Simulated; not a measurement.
# Gd4In2B4, PBE: a self-consistent calculation at fixed positions

Program: an electronic-structure code (development build), plane waves with its own PAW datasets. The cell is a known structure type with other elements put in, then strained and with its atoms displaced. It was generated, and needn't be a real material.

## Input

Lengths are in Å, energies in eV and positions fractional. Keys for the starting density, mixing and convergence are left out.

```yaml
crystal:
  lattice:
    - [7.026514, -0.03414, 0.175329]
    - [-0.03414, 7.003324, -0.047134]
    - [0.10104, -0.027162, 3.958431]
  atoms:
    - { symbol: Gd, position: [0.165358, 0.668748, 0.508264] }
    - { symbol: Gd, position: [0.320145, 0.175528, 0.489923] }
    - { symbol: Gd, position: [0.804052, 0.375713, 0.513455] }
    - { symbol: Gd, position: [0.688625, 0.831429, 0.570455] }
    - { symbol: In, position: [0.992216, 0.999928, 0.022883] }
    - { symbol: In, position: [0.526938, 0.509617, 0.982929] }
    - { symbol: B, position: [0.357165, 0.875954, 0.99509] }
    - { symbol: B, position: [0.136918, 0.374008, 0.98772] }
    - { symbol: B, position: [0.626431, 0.150062, 0.002302] }
    - { symbol: B, position: [0.87868, 0.588208, 0.035628] }
kpoints:
  mp_grid: { grid: [3, 3, 5], shift: [0.5, 0.0, 0.0] }
magnetization:
  spin_polarized: false
scf:
  occupations: { method: fermi_dirac }
  lower_state_search: "off"
hamiltonian:
  pseudopotentials: { kind: paw }
  xc: pbe
basis:
  ecutwfc: 420
```

## Result

- Free energy: -49118.8613 eV per cell, -4911.8861 eV per atom (its zero depends on the PAW datasets)
- Energy extrapolated to zero smearing: -49117.3001 eV per cell
- Valence electrons: 110
- k-points at the start of the run: 23
- Spin: not polarised

Electrons near each atom are the smooth valence density's integral over a sphere (radii in Å: Gd 1.40, In 1.40, B 1.15). The spheres may overlap, only waves up to 11 Å⁻¹ are summed, and the values aren't ionic charges.

| Atom | Electrons |
|---|---|
| Gd 1 | 15.86 |
| Gd 2 | 15.84 |
| Gd 3 | 16.02 |
| Gd 4 | 15.88 |
| In 5 | 11.49 |
| In 6 | 11.62 |
| B 7 | 2.35 |
| B 8 | 2.38 |
| B 9 | 2.36 |
| B 10 | 2.54 |

Long-wave Fourier components of the smooth valence density, as its integral over the cell times exp(-iG·r), in electrons:

| h k l | d, Å | Re | Im |
|---|---|---|---|
| 1 0 0 | 7.019 | 0.90 | 3.82 |
| 0 1 0 | 7.003 | -4.81 | 2.28 |
| 1 -1 0 | 4.981 | 6.22 | -7.89 |
| 1 1 0 | 4.935 | 1.34 | -1.40 |
| 0 0 1 | 3.954 | -24.0 | 5.92 |
| 1 0 1 | 3.522 | -6.25 | -1.90 |
| 2 0 0 | 3.510 | -15.1 | -4.02 |
| 0 2 0 | 3.501 | -1.94 | 1.56 |
| 0 1 -1 | 3.463 | 7.89 | -0.05 |
| 0 1 1 | 3.424 | -1.56 | -1.53 |
| 1 0 -1 | 3.373 | 4.67 | 4.62 |
| 1 -1 1 | 3.167 | 16.3 | 5.99 |
| 2 -1 0 | 3.149 | -21.3 | 1.93 |
| 1 -2 0 | 3.145 | 33.5 | 7.36 |

This state isn't known to be the ground state.
